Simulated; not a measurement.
# Ge2BLi4, r2SCAN: a self-consistent calculation at fixed positions

Program: an electronic-structure code (development build), plane waves with its own PAW datasets. The cell is strained, with displaced atoms. It was generated, and needn't be a real material.

## Input

Lengths are in Å, energies in eV and positions fractional. Keys for the starting density, mixing and convergence are left out.

```yaml
crystal:
  lattice:
    - [4.545969, 0.054101, -0.149251]
    - [-2.226131, 3.958502, 0.040086]
    - [-2.461705, 1.246863, 6.366368]
  atoms:
    - { symbol: Ge, position: [0.421638, 0.594779, 0.224891] }
    - { symbol: Ge, position: [0.262083, 0.740996, 0.777752] }
    - { symbol: B, position: [0.141847, 0.882513, 0.35582] }
    - { symbol: Li, position: [0.824316, 0.170544, 0.514594] }
    - { symbol: Li, position: [0.667553, 0.269025, 0.121752] }
    - { symbol: Li, position: [0.016717, 0.980883, 0.007474] }
    - { symbol: Li, position: [0.545604, 0.448482, 0.626968] }
kpoints:
  mp_grid: { grid: [5, 5, 3], shift: [0.5, 0.0, 0.5] }
magnetization:
  spin_polarized: false
scf:
  occupations: { method: methfessel_paxton, width: 0.02 }
  lower_state_search: "off"
hamiltonian:
  pseudopotentials: { kind: paw }
  xc: r2scan
basis:
  ecutwfc: 500
```

## Result

- Free energy: -9581.3580 eV per cell, -1368.7654 eV per atom (its zero depends on the PAW datasets)
- Energy extrapolated to zero smearing: -9581.3581 eV per cell
- Valence electrons: 43
- k-points at the start of the run: 38
- Spin: not polarised

Electrons near each atom are the smooth valence density's integral over a sphere (radii in Å: Ge 1.40, B 1.15, Li 1.40). The spheres may overlap, only waves up to 11 Å⁻¹ are summed, and the values aren't ionic charges.

| Atom | Electrons |
|---|---|
| Ge 1 | 12.75 |
| Ge 2 | 12.71 |
| B 3 | 2.20 |
| Li 4 | 2.55 |
| Li 5 | 2.67 |
| Li 6 | 2.74 |
| Li 7 | 2.69 |

Long-wave Fourier components of the smooth valence density, as its integral over the cell times exp(-iG·r), in electrons:

| h k l | d, Å | Re | Im |
|---|---|---|---|
| 0 0 1 | 6.293 | 2.73 | -1.74 |
| 0 1 0 | 3.911 | -7.50 | 14.2 |
| 1 -1 -1 | 3.861 | -6.71 | 14.2 |
| 1 0 0 | 3.847 | -9.37 | -13.6 |
| 1 0 -1 | 3.758 | -5.64 | -10.0 |
| 0 1 1 | 3.650 | -4.46 | 9.01 |
| 1 -1 0 | 3.549 | -4.77 | 7.88 |
| 0 0 2 | 3.146 | -15.5 | -2.58 |
| 1 -1 -2 | 3.082 | 3.86 | -3.22 |
| 0 1 -1 | 3.069 | 4.25 | -2.60 |
| 1 0 1 | 2.951 | 4.34 | 3.58 |
| 1 0 -2 | 2.833 | 5.88 | 9.29 |
| 0 1 2 | 2.719 | 5.30 | -10.4 |
| 1 -1 1 | 2.652 | 5.54 | -10.8 |

This state isn't known to be the ground state.
